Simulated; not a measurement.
# Rh4Ru2, LDA +U: a self-consistent calculation at fixed positions

Program: an electronic-structure code (development build), plane waves with its own PAW datasets. The cell is a known structure type with other elements put in, at an estimated volume. It was generated, and needn't be a real material.

## Input

Lengths are in Å, energies in eV and positions fractional. Keys for the starting density, mixing and convergence are left out.

```yaml
crystal:
  lattice:
    - [-2.67951477, 2.67951477, 2.38761575]
    - [2.67951477, -2.67951477, 2.38761575]
    - [2.67951477, 2.67951477, -2.38761575]
  atoms:
    - { symbol: Rh, position: [0.665, 0.165, 0.83] }
    - { symbol: Rh, position: [0.165, 0.335, 0.5] }
    - { symbol: Rh, position: [0.335, 0.835, 0.17] }
    - { symbol: Rh, position: [0.835, 0.665, 0.5] }
    - { symbol: Ru, position: [0.25, 0.25, 0.0] }
    - { symbol: Ru, position: [0.75, 0.75, 0.0] }
kpoints:
  mp_grid: { grid: [5, 5, 5], shift: [0.0, 0.0, 0.0] }
magnetization:
  spin_polarized: false
scf:
  occupations: { method: gaussian, width: 0.0103 }
  lower_state_search: "off"
hamiltonian:
  pseudopotentials: { kind: paw }
  xc: lda
  hubbard:
    projectors: all-electron-ortho-atomic
    sites: [{ species: Rh, l: d, u_eff: 1.62 }]
basis:
  ecutwfc: 420
```

## Result

- Free energy: -36618.5408 eV per cell, -6103.0901 eV per atom (its zero depends on the PAW datasets)
- Energy extrapolated to zero smearing: -36618.5404 eV per cell
- Valence electrons: 100
- k-points at the start of the run: 18
- Spin: not polarised

Electrons near each atom are the smooth valence density's integral over a sphere (radii in Å: Rh 1.40, Ru 1.40). The spheres may overlap, only waves up to 11 Å⁻¹ are summed, and the values aren't ionic charges.

| Atom | Electrons |
|---|---|
| Rh 1 | 17.25 |
| Rh 2 | 17.25 |
| Rh 3 | 17.25 |
| Rh 4 | 17.25 |
| Ru 5 | 16.90 |
| Ru 6 | 16.90 |

Eigenvalues of the Hubbard occupation matrices (for one spin):

- Rh 1 4d: 0.78 0.78 0.82 0.85 0.90
- Rh 2 4d: 0.78 0.78 0.82 0.85 0.90
- Rh 3 4d: 0.78 0.78 0.82 0.85 0.90
- Rh 4 4d: 0.78 0.78 0.82 0.85 0.90

Long-wave Fourier components of the smooth valence density, as its integral over the cell times exp(-iG·r), in electrons:

| h k l | d, Å | Re | Im |
|---|---|---|---|
| 0 0 1 | 3.789 | 9.92 | 0.00 |
| 1 -1 0 | 3.789 | 9.92 | 0.00 |
| 1 -1 1 | 2.679 | -1.46 | 0.00 |
| 1 -1 -1 | 2.679 | -1.46 | 0.00 |
| 1 1 -1 | 2.388 | 18.9 | 0.00 |
| 0 1 1 | 2.142 | 22.3 | 0.00 |
| 0 1 -2 | 2.142 | -22.3 | 0.00 |
| 1 0 1 | 2.142 | -22.3 | 0.00 |
| 1 0 -2 | 2.142 | 22.3 | 0.00 |
| 1 -2 0 | 2.142 | -22.3 | 0.00 |
| 1 -2 1 | 2.142 | 22.3 | 0.00 |
| 2 -1 0 | 2.142 | 22.3 | 0.00 |
| 2 -1 -1 | 2.142 | -22.3 | 0.00 |
| 0 2 -1 | 2.020 | -18.7 | 0.00 |

This state isn't known to be the ground state.
